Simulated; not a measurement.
# Tm2Rb2Se6Zn2S, PBE: a self-consistent calculation at fixed positions

Program: an electronic-structure code (development build), plane waves with its own PAW datasets. The cell is a crystal's, with a point defect. It was generated, and needn't be a real material.

## Input

Lengths are in Å, energies in eV and positions fractional. Keys for the starting density, mixing and convergence are left out.

```yaml
crystal:
  lattice:
    - [4.297436, -0.046863, 0.010714]
    - [2.239069, -7.871566, -0.223722]
    - [-0.028242, -0.313198, -10.692353]
  atoms:
    - { symbol: Tm, position: [0.965224, 0.031057, 0.992652] }
    - { symbol: Tm, position: [0.034491, 0.002069, 0.510776] }
    - { symbol: Rb, position: [0.767159, 0.524362, 0.749193] }
    - { symbol: Rb, position: [0.287659, 0.4742, 0.252823] }
    - { symbol: Se, position: [0.431556, 0.234345, 0.94805] }
    - { symbol: Se, position: [0.593207, 0.765595, 0.44483] }
    - { symbol: Se, position: [0.596568, 0.788118, 0.056868] }
    - { symbol: Se, position: [0.317259, 0.26109, 0.53619] }
    - { symbol: Se, position: [0.006022, 0.920972, 0.751444] }
    - { symbol: Se, position: [0.962734, 0.114476, 0.258073] }
    - { symbol: Zn, position: [0.502799, 0.060084, 0.728449] }
    - { symbol: Zn, position: [0.548178, 0.902175, 0.268974] }
    - { symbol: S, position: [0.199534, 0.646457, 0.985225] }
kpoints:
  mp_grid: { grid: [5, 3, 2], shift: [0.5, 0.0, 0.0] }
magnetization:
  spin_polarized: false
scf:
  occupations: { method: gaussian, width: 0.1679 }
  lower_state_search: "off"
hamiltonian:
  pseudopotentials: { kind: paw }
  xc: pbe
total_charge: -1
basis:
  ecutwfc: 420
```

## Result

- Free energy: -72716.0051 eV per cell, -5593.5389 eV per atom (its zero depends on the PAW datasets)
- Energy extrapolated to zero smearing: -72715.7731 eV per cell
- Valence electrons: 191
- k-points at the start of the run: 16
- Spin: not polarised

Electrons near each atom are the smooth valence density's integral over a sphere (radii in Å: Tm 1.40, Rb 1.40, Se 1.40, Zn 1.40, S 1.32). The spheres may overlap, only waves up to 11 Å⁻¹ are summed, and the values aren't ionic charges.

| Atom | Electrons |
|---|---|
| Tm 1 | 21.06 |
| Tm 2 | 20.99 |
| Rb 3 | 7.48 |
| Rb 4 | 7.47 |
| Se 5 | 15.17 |
| Se 6 | 15.32 |
| Se 7 | 15.05 |
| Se 8 | 15.08 |
| Se 9 | 15.39 |
| Se 10 | 15.08 |
| Zn 11 | 11.47 |
| Zn 12 | 11.55 |
| S 13 | 5.24 |

Long-wave Fourier components of the smooth valence density, as its integral over the cell times exp(-iG·r), in electrons:

| h k l | d, Å | Re | Im |
|---|---|---|---|
| 0 0 1 | 10.678 | 1.35 | 0.80 |
| 0 1 0 | 7.837 | 73.4 | -1.22 |
| 0 1 1 | 6.502 | 7.18 | 4.25 |
| 0 1 -1 | 6.149 | -10.9 | -3.00 |
| 0 0 2 | 5.339 | 27.8 | 3.76 |
| 0 1 2 | 4.538 | 11.9 | -3.58 |
| 0 1 -2 | 4.297 | 11.0 | -2.06 |
| 1 1 0 | 4.168 | 6.54 | -1.00 |
| 1 0 0 | 4.120 | 4.43 | -0.81 |
| 0 2 0 | 3.918 | 14.0 | -2.84 |
| 1 1 1 | 3.895 | -10.5 | 16.0 |
| 1 0 -1 | 3.872 | -7.43 | 3.80 |
| 1 1 -1 | 3.870 | 26.3 | 11.4 |
| 1 0 1 | 3.817 | 2.35 | 16.3 |

This state isn't known to be the ground state.
